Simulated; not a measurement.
# Rh5I2Ge, a composed functional: a self-consistent calculation at fixed positions

Program: an electronic-structure code (development build), plane waves with its own PAW datasets. The cell is a known structure type with other elements put in, at an estimated volume. It was generated, and needn't be a real material.

## Input

Lengths are in Å, energies in eV and positions fractional. Keys for the starting density, mixing and convergence are left out.

```yaml
crystal:
  lattice:
    - [0.0, 4.004508, 0.0]
    - [4.004508, 0.0, 0.0]
    - [2.002254, 2.002254, -9.664878]
  atoms:
    - { symbol: Rh, position: [0.0, 0.0, 0.0] }
    - { symbol: I, position: [0.18277, 0.18277, 0.63446] }
    - { symbol: I, position: [0.81723, 0.81723, 0.36554] }
    - { symbol: Rh, position: [0.58894, 0.08894, 0.82212] }
    - { symbol: Rh, position: [0.08894, 0.58894, 0.82212] }
    - { symbol: Rh, position: [0.41106, 0.91106, 0.17788] }
    - { symbol: Rh, position: [0.91106, 0.41106, 0.17788] }
    - { symbol: Ge, position: [0.5, 0.5, 0.0] }
kpoints:
  mp_grid: { grid: [5, 5, 2], shift: [0.0, 0.0, 0.5] }
magnetization:
  spin_polarized: false
scf:
  occupations: { method: fermi_dirac }
  lower_state_search: "off"
hamiltonian:
  pseudopotentials: { kind: paw }
  xc: { exchange: { rpbe: 0.23, slater: 0.77 }, correlation: lyp }
basis:
  ecutwfc: 420
```

## Result

- Free energy: -50231.7864 eV per cell, -6278.9733 eV per atom (its zero depends on the PAW datasets)
- Energy extrapolated to zero smearing: -50231.6887 eV per cell
- Valence electrons: 133
- k-points at the start of the run: 15
- Spin: not polarised

Electrons near each atom are the smooth valence density's integral over a sphere (radii in Å: Rh 1.40, I 1.40, Ge 1.40). The spheres may overlap, only waves up to 11 Å⁻¹ are summed, and the values aren't ionic charges.

| Atom | Electrons |
|---|---|
| Rh 1 | 16.44 |
| I 2 | 15.13 |
| I 3 | 15.13 |
| Rh 4 | 16.36 |
| Rh 5 | 16.36 |
| Rh 6 | 16.36 |
| Rh 7 | 16.36 |
| Ge 8 | 13.18 |

Long-wave Fourier components of the smooth valence density, as its integral over the cell times exp(-iG·r), in electrons:

| h k l | d, Å | Re | Im |
|---|---|---|---|
| 0 0 1 | 9.665 | 36.7 | 0.00 |
| 0 0 2 | 4.832 | -12.0 | 0.00 |
| 0 1 0 | 3.921 | 11.7 | 0.00 |
| 0 1 1 | 3.921 | 11.7 | 0.00 |
| 1 0 0 | 3.921 | 11.7 | 0.00 |
| 1 0 1 | 3.921 | 11.7 | 0.00 |
| 0 1 2 | 3.401 | -19.6 | 0.00 |
| 0 1 -1 | 3.401 | -19.6 | 0.00 |
| 1 0 2 | 3.401 | -19.6 | 0.00 |
| 1 0 -1 | 3.401 | -19.6 | 0.00 |
| 0 0 3 | 3.222 | -5.35 | 0.00 |
| 1 1 1 | 2.832 | -2.00 | 0.00 |
| 1 -1 0 | 2.832 | -2.00 | 0.00 |
| 0 1 3 | 2.781 | 16.9 | 0.00 |

This state isn't known to be the ground state.
